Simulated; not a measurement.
# C4O8H4, a composed functional: a self-consistent calculation at fixed positions

Program: an electronic-structure code (development build), plane waves with its own PAW datasets. The cell is strained, with displaced atoms. It was generated, and needn't be a real material.

## Input

Lengths are in Å, energies in eV and positions fractional. Keys for the starting density, mixing and convergence are left out.

```yaml
crystal:
  lattice:
    - [5.338759, 0.000945, 0.001506]
    - [0.001086, 6.133133, -0.003405]
    - [-2.388054, -0.003203, 5.018115]
  atoms:
    - { symbol: C, position: [0.151393, 0.993894, 0.993097] }
    - { symbol: C, position: [0.851926, 0.504074, 0.51138] }
    - { symbol: C, position: [0.872754, 0.992078, 0.989956] }
    - { symbol: C, position: [0.130177, 0.5031, 0.493434] }
    - { symbol: O, position: [0.167719, 0.08131, 0.818815] }
    - { symbol: O, position: [0.83919, 0.578303, 0.681239] }
    - { symbol: O, position: [0.86279, 0.886195, 0.191945] }
    - { symbol: O, position: [0.161794, 0.388026, 0.319757] }
    - { symbol: O, position: [0.329095, 0.872633, 0.191157] }
    - { symbol: O, position: [0.671591, 0.391809, 0.312804] }
    - { symbol: O, position: [0.69843, 0.11619, 0.828226] }
    - { symbol: O, position: [0.339441, 0.601069, 0.73309] }
    - { symbol: H, position: [0.425039, 0.123408, 0.806735] }
    - { symbol: H, position: [0.582393, 0.624919, 0.701465] }
    - { symbol: H, position: [0.560545, 0.894198, 0.170384] }
    - { symbol: H, position: [0.433322, 0.375663, 0.320692] }
kpoints:
  mp_grid: { grid: [4, 3, 4], shift: [0.0, 0.0, 0.0] }
magnetization:
  spin_polarized: false
scf:
  occupations: { method: tetrahedron }
  lower_state_search: "off"
hamiltonian:
  pseudopotentials: { kind: paw }
  xc: { exchange: b88, correlation: none }
basis:
  ecutwfc: 420
```

## Result

- Free energy: -5524.4743 eV per cell, -345.2796 eV per atom (its zero depends on the PAW datasets)
- Valence electrons: 68
- k-points at the start of the run: 26
- Spin: not polarised

Electrons near each atom are the smooth valence density's integral over a sphere (radii in Å: C 1.06, O 0.95, H 0.66). The spheres may overlap, only waves up to 11 Å⁻¹ are summed, and the values aren't ionic charges.

| Atom | Electrons |
|---|---|
| C 1 | 5.95 |
| C 2 | 6.35 |
| C 3 | 5.52 |
| C 4 | 4.94 |
| O 5 | 6.13 |
| O 6 | 6.28 |
| O 7 | 5.82 |
| O 8 | 5.90 |
| O 9 | 5.84 |
| O 10 | 5.90 |
| O 11 | 5.95 |
| O 12 | 5.66 |
| H 13 | 0.51 |
| H 14 | 0.53 |
| H 15 | 0.57 |
| H 16 | 0.59 |

Long-wave Fourier components of the smooth valence density, as its integral over the cell times exp(-iG·r), in electrons:

| h k l | d, Å | Re | Im |
|---|---|---|---|
| 0 1 0 | 6.133 | -0.86 | 0.45 |
| 0 0 1 | 5.019 | 1.59 | 0.34 |
| 1 0 0 | 4.821 | 7.33 | -0.05 |
| 1 0 -1 | 4.602 | -0.08 | -1.31 |
| 0 1 -1 | 3.886 | 22.0 | 1.77 |
| 0 1 1 | 3.882 | 23.1 | 1.04 |
| 1 -1 0 | 3.791 | -0.33 | -1.46 |
| 1 1 0 | 3.790 | 3.08 | -1.43 |
| 1 1 -1 | 3.682 | 7.23 | -0.20 |
| 1 -1 -1 | 3.679 | 5.96 | 1.47 |
| 0 2 0 | 3.067 | 17.6 | 1.62 |
| 1 0 1 | 2.909 | -0.81 | -1.37 |
| 1 0 -2 | 2.765 | 3.42 | 1.96 |
| 2 0 -1 | 2.665 | 0.50 | 2.87 |

This state isn't known to be the ground state.
